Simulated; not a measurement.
# Pt2Ge2, PBE: a self-consistent calculation at fixed positions

Program: an electronic-structure code (development build), plane waves with its own PAW datasets. The cell is a crystal's, with a point defect. It was generated, and needn't be a real material.

## Input

Lengths are in Å, energies in eV and positions fractional. Keys for the starting density, mixing and convergence are left out.

```yaml
crystal:
  lattice:
    - [0.009474, 4.226668, -0.058471]
    - [3.973543, 0.009474, 0.082031]
    - [1.893347, 2.18804, -5.129736]
  atoms:
    - { symbol: Pt, position: [0.76459, 0.235076, 0.5079] }
    - { symbol: Pt, position: [0.245913, 0.750122, 0.519952] }
    - { symbol: Ge, position: [0.346754, 0.355945, 0.248254] }
    - { symbol: Ge, position: [0.613506, 0.623262, 0.741703] }
kpoints:
  mp_grid: { grid: [5, 5, 4], shift: [0.0, 0.5, 0.5] }
magnetization:
  spin_polarized: false
scf:
  occupations: { method: fermi_dirac, width: 0.0189 }
  lower_state_search: "off"
hamiltonian:
  pseudopotentials: { kind: paw }
  xc: pbe
basis:
  ecutwfc: 420
```

## Result

- Free energy: -33636.0991 eV per cell, -8409.0248 eV per atom (its zero depends on the PAW datasets)
- Energy extrapolated to zero smearing: -33636.0975 eV per cell
- Valence electrons: 64
- k-points at the start of the run: 50
- Spin: not polarised

Electrons near each atom are the smooth valence density's integral over a sphere (radii in Å: Pt 1.40, Ge 1.40). The spheres may overlap, only waves up to 11 Å⁻¹ are summed, and the values aren't ionic charges.

| Atom | Electrons |
|---|---|
| Pt 1 | 17.29 |
| Pt 2 | 17.22 |
| Ge 3 | 13.34 |
| Ge 4 | 13.61 |

Long-wave Fourier components of the smooth valence density, as its integral over the cell times exp(-iG·r), in electrons:

| h k l | d, Å | Re | Im |
|---|---|---|---|
| 0 0 1 | 5.137 | -30.2 | 2.61 |
| 1 0 1 | 3.946 | -16.4 | -2.41 |
| 1 0 0 | 3.870 | -12.9 | -1.85 |
| 0 1 0 | 3.755 | -13.1 | -0.87 |
| 0 1 1 | 3.655 | -17.6 | -1.41 |
| 1 1 1 | 2.902 | -2.55 | 5.76 |
| 1 -1 0 | 2.886 | -1.89 | 2.80 |
| 1 0 2 | 2.697 | 12.2 | 2.43 |
| 0 1 -1 | 2.646 | 13.3 | 0.45 |
| 1 0 -1 | 2.625 | 11.6 | 1.19 |
| 1 -1 1 | 2.569 | 17.7 | -3.10 |
| 0 0 2 | 2.568 | 0.51 | -4.29 |
| 0 1 2 | 2.544 | 14.3 | 1.27 |
| 1 1 0 | 2.538 | 16.3 | -0.16 |

This state isn't known to be the ground state.
